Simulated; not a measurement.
# LuS2Cs, HSE06: a self-consistent calculation at fixed positions

Program: an electronic-structure code (development build), plane waves with its own PAW datasets. The cell is a known structure type with other elements put in, at an estimated volume. It was generated, and needn't be a real material.

## Input

Lengths are in Å, energies in eV and positions fractional. Keys for the starting density, mixing and convergence are left out.

```yaml
crystal:
  lattice:
    - [2.020022, 3.498774, 0.0]
    - [-2.020022, 3.498774, 0.0]
    - [0.0, -2.332516, 7.706221]
  atoms:
    - { symbol: Lu, position: [0.5, 0.5, 0.5] }
    - { symbol: S, position: [0.2303, 0.2303, 0.6909] }
    - { symbol: S, position: [0.7697, 0.7697, 0.3091] }
    - { symbol: Cs, position: [0.0, 0.0, 0.0] }
kpoints:
  mp_grid: { grid: [3, 3, 2], shift: [0, 0, 0] }
magnetization:
  spin_polarized: false
scf:
  occupations: { method: fermi_dirac }
hamiltonian:
  pseudopotentials: { kind: paw }
  xc: hse06
basis:
  ecutwfc: 420
```

## Result

The hybrid ran on the mesh above. Its free energy and density were then corrected to a 5×5×3 mesh, by adding the change that a PBE run showed between the two meshes.

- Free energy: -22220.7417 eV per cell, -5555.1854 eV per atom (its zero depends on the PAW datasets)
- Valence electrons: 46
- k-points at the start of the run: 8
- Spin: not polarised

Electrons near each atom are the smooth valence density's integral over a sphere (radii in Å: Lu 1.40, S 1.32, Cs 1.40). The spheres may overlap, only waves up to 11 Å⁻¹ are summed, and the values aren't ionic charges.

| Atom | Electrons |
|---|---|
| Lu 1 | 22.72 |
| S 2 | 5.42 |
| S 3 | 5.42 |
| Cs 4 | 6.74 |

Long-wave Fourier components of the smooth valence density, as its integral over the cell times exp(-iG·r), in electrons:

| h k l | d, Å | Re | Im |
|---|---|---|---|
| 0 0 1 | 7.706 | -19.7 | 0.00 |
| 0 0 2 | 3.853 | 18.2 | 0.00 |
| 1 0 0 | 3.459 | -13.7 | 0.00 |
| 0 1 0 | 3.459 | -13.7 | 0.00 |
| 1 1 -1 | 3.459 | -13.7 | 0.00 |
| 1 0 -1 | 3.349 | 15.6 | 0.00 |
| 0 1 -1 | 3.349 | 15.6 | 0.00 |
| 1 1 0 | 3.349 | 15.6 | 0.00 |
| 0 1 1 | 2.993 | 24.9 | 0.00 |
| 1 0 1 | 2.993 | 24.9 | 0.00 |
| 1 1 -2 | 2.993 | 24.9 | 0.00 |
| 0 1 -2 | 2.790 | -11.2 | 0.00 |
| 1 0 -2 | 2.790 | -11.2 | 0.00 |
| 1 1 1 | 2.790 | -11.2 | 0.00 |

This state isn't known to be the ground state.
